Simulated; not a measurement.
# Sm3Pt3Mg3, PBE: a self-consistent calculation at fixed positions

Program: an electronic-structure code (development build), plane waves with its own PAW datasets. The cell is strained, with displaced atoms. It was generated, and needn't be a real material.

## Input

Lengths are in Å, energies in eV and positions fractional. Keys for the starting density, mixing and convergence are left out.

```yaml
crystal:
  lattice:
    - [3.670833, 6.396415, -0.006431]
    - [-3.740294, 6.436518, 0.006886]
    - [-0.007337, 0.000145, 4.091539]
  atoms:
    - { symbol: Sm, position: [0.422786, 0.592599, 0.001965] }
    - { symbol: Sm, position: [0.607235, 0.988808, 0.004554] }
    - { symbol: Sm, position: [0.996592, 0.420892, 0.005968] }
    - { symbol: Pt, position: [0.009219, 0.007459, 0.980635] }
    - { symbol: Mg, position: [0.774732, 0.252974, 0.513068] }
    - { symbol: Mg, position: [0.236585, 0.004504, 0.488397] }
    - { symbol: Mg, position: [0.987596, 0.773787, 0.521606] }
    - { symbol: Pt, position: [0.345817, 0.340674, 0.49245] }
    - { symbol: Pt, position: [0.667981, 0.675141, 0.52689] }
kpoints:
  mp_grid: { grid: [3, 3, 5], shift: [0.0, 0.0, 0.0] }
magnetization:
  spin_polarized: false
scf:
  occupations: { method: fermi_dirac }
  lower_state_search: "off"
hamiltonian:
  pseudopotentials: { kind: paw }
  xc: pbe
basis:
  ecutwfc: 420
```

## Result

- Free energy: -68068.4325 eV per cell, -7563.1592 eV per atom (its zero depends on the PAW datasets)
- Energy extrapolated to zero smearing: -68067.2364 eV per cell
- Valence electrons: 132
- k-points at the start of the run: 23
- Spin: not polarised

Electrons near each atom are the smooth valence density's integral over a sphere (radii in Å: Sm 1.40, Pt 1.40, Mg 1.40). The spheres may overlap, only waves up to 11 Å⁻¹ are summed, and the values aren't ionic charges.

| Atom | Electrons |
|---|---|
| Sm 1 | 13.75 |
| Sm 2 | 13.75 |
| Sm 3 | 13.75 |
| Pt 4 | 17.11 |
| Mg 5 | 9.16 |
| Mg 6 | 9.16 |
| Mg 7 | 9.14 |
| Pt 8 | 16.95 |
| Pt 9 | 17.06 |

Long-wave Fourier components of the smooth valence density, as its integral over the cell times exp(-iG·r), in electrons:

| h k l | d, Å | Re | Im |
|---|---|---|---|
| 0 1 0 | 6.448 | 0.58 | 1.63 |
| 1 1 0 | 6.416 | 1.47 | -2.18 |
| 1 0 0 | 6.388 | 1.16 | 2.87 |
| 0 0 1 | 4.091 | -4.32 | 3.64 |
| 1 2 0 | 3.722 | 17.8 | 1.29 |
| 1 -1 0 | 3.705 | 21.7 | 6.63 |
| 2 1 0 | 3.687 | 17.3 | -10.7 |
| 0 1 1 | 3.460 | 5.97 | 1.35 |
| 1 0 -1 | 3.450 | 12.6 | -1.73 |
| 1 1 1 | 3.450 | 9.28 | 0.29 |
| 0 1 -1 | 3.450 | 11.5 | 0.10 |
| 1 1 -1 | 3.450 | 7.43 | -3.05 |
| 1 0 1 | 3.441 | 5.92 | 1.97 |
| 0 2 0 | 3.224 | 10.8 | 2.67 |

This state isn't known to be the ground state.
